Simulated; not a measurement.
# CoO2H, ωPBEh: a self-consistent calculation at fixed positions

Program: an electronic-structure code (development build), plane waves with its own PAW datasets. The cell is strained, with displaced atoms. It was generated, and needn't be a real material.

## Input

Lengths are in Å, energies in eV and positions fractional. Keys for the starting density, mixing and convergence are left out.

```yaml
crystal:
  lattice:
    - [2.834605, -0.005152, -0.022419]
    - [-1.421765, 2.434039, -0.061123]
    - [-1.453756, 0.682796, 4.408655]
  atoms:
    - { symbol: Co, position: [0.9975, 0.003296, 0.007016], spin: 3.0 }
    - { symbol: O, position: [0.406138, 0.597591, 0.218888] }
    - { symbol: O, position: [0.602945, 0.398565, 0.787007] }
    - { symbol: H, position: [0.49909, 0.501856, 0.502339] }
kpoints:
  mp_grid: { grid: [5, 5, 2], shift: [0, 0, 0] }
magnetization:
  spin_polarized: true
scf:
  occupations: { method: cold, width: 0.0501 }
hamiltonian:
  pseudopotentials: { kind: paw }
  xc: wpbeh
basis:
  ecutwfc: 420
```

## Result

The hybrid ran on the mesh above. Its free energy and density were then corrected to a 7×7×4 mesh, by adding the change that a PBE run showed between the two meshes.

- Free energy: -6275.4763 eV per cell, -1568.8691 eV per atom (its zero depends on the PAW datasets)
- Valence electrons: 30
- k-points at the start of the run: 26
- Spin: collinear, with every site's spin moment under 0.01 μB

Electrons near each atom are the smooth valence density's integral over a sphere (radii in Å: Co 1.39, O 0.95, H 0.66). The spheres may overlap, only waves up to 11 Å⁻¹ are summed, and the values aren't ionic charges.

| Atom | Electrons |
|---|---|
| Co 1 | 18.16 |
| O 2 | 5.86 |
| O 3 | 5.84 |
| H 4 | 0.72 |

Long-wave Fourier components of the smooth valence density, as the integral over the cell of the density times exp(-iG·r), in electrons:

| h k l | d, Å | Re | Im |
|---|---|---|---|
| 0 0 1 | 4.415 | 15.9 | -0.66 |
| 0 1 0 | 2.414 | 4.48 | -0.29 |
| 1 -1 -1 | 2.405 | 4.10 | 1.02 |
| 1 0 0 | 2.384 | 4.45 | 0.34 |
| 1 0 -1 | 2.325 | 14.0 | 0.61 |
| 1 -1 0 | 2.312 | 13.4 | 0.29 |
| 0 1 1 | 2.237 | 13.6 | -0.70 |
| 0 0 2 | 2.208 | 4.35 | -0.69 |
| 0 1 -1 | 2.016 | 5.37 | 0.08 |
| 1 -1 -2 | 1.956 | 5.58 | 1.20 |
| 1 0 1 | 1.926 | 5.28 | -0.06 |
| 1 0 -2 | 1.836 | 13.7 | 0.96 |
| 1 -1 1 | 1.814 | 13.6 | -0.37 |
| 0 1 2 | 1.740 | 12.8 | -1.02 |

This state isn't known to be the ground state. A hybrid can settle in a wrong state on a partly filled d or f shell, so these values are doubtful.
